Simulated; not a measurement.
# Ni4CeCd, PBE: a self-consistent calculation at fixed positions

Program: an electronic-structure code (development build), plane waves with its own PAW datasets. The cell matches entry 7222711 of the Crystallography Open Database, at 0.999 times its volume per atom.

## Input

Lengths are in Å, energies in eV and positions fractional. Keys for the starting density, mixing and convergence are left out.

```yaml
crystal:
  lattice:
    - [0.0, 3.533431, 3.533431]
    - [3.533431, 0.0, 3.533431]
    - [3.533431, 3.533431, 0.0]
  atoms:
    - { symbol: Ni, position: [0.62567, 0.62567, 0.62567] }
    - { symbol: Ni, position: [0.12299, 0.62567, 0.62567] }
    - { symbol: Ni, position: [0.62567, 0.62567, 0.12299] }
    - { symbol: Ni, position: [0.62567, 0.12299, 0.62567] }
    - { symbol: Ce, position: [0.25, 0.25, 0.25] }
    - { symbol: Cd, position: [0.0, 0.0, 0.0] }
kpoints:
  mp_grid: { grid: [5, 5, 5], shift: [0.0, 0.0, 0.0] }
magnetization:
  spin_polarized: false
scf:
  occupations: { method: fermi_dirac }
  lower_state_search: "off"
hamiltonian:
  pseudopotentials: { kind: paw }
  xc: pbe
basis:
  ecutwfc: 420
```

## Result

- Free energy: -38191.0890 eV per cell, -6365.1815 eV per atom (its zero depends on the PAW datasets)
- Energy extrapolated to zero smearing: -38191.0113 eV per cell
- Valence electrons: 104
- k-points at the start of the run: 10
- Spin: not polarised

Electrons near each atom are the smooth valence density's integral over a sphere (radii in Å: Ni 1.38, Ce 1.40, Cd 1.40). The spheres may overlap, only waves up to 11 Å⁻¹ are summed, and the values aren't ionic charges.

| Atom | Electrons |
|---|---|
| Ni 1 | 17.79 |
| Ni 2 | 17.79 |
| Ni 3 | 17.79 |
| Ni 4 | 17.79 |
| Ce 5 | 9.38 |
| Cd 6 | 18.79 |

Long-wave Fourier components of the smooth valence density, as the integral over the cell of the density times exp(-iG·r), in electrons:

| h k l | d, Å | Re | Im |
|---|---|---|---|
| 0 1 0 | 4.080 | -5.56 | 15.0 |
| 1 0 0 | 4.080 | -5.56 | 15.0 |
| 1 1 1 | 4.080 | -5.56 | -15.0 |
| 0 0 1 | 4.080 | -5.56 | 15.0 |
| 1 1 0 | 3.533 | 8.51 | 0.00 |
| 0 1 1 | 3.533 | 8.51 | 0.00 |
| 1 0 1 | 3.533 | 8.51 | 0.00 |
| 1 -1 0 | 2.498 | 14.7 | 0.00 |
| 1 2 1 | 2.498 | 14.7 | 0.00 |
| 2 1 1 | 2.498 | 14.7 | 0.00 |
| 0 1 -1 | 2.498 | 14.7 | 0.00 |
| 1 0 -1 | 2.498 | 14.7 | 0.00 |
| 1 1 2 | 2.498 | 14.7 | 0.00 |
| 0 2 1 | 2.131 | 25.6 | 17.4 |

This state isn't known to be the ground state. Spin polarisation was switched off, and a magnetic state may lie much lower.
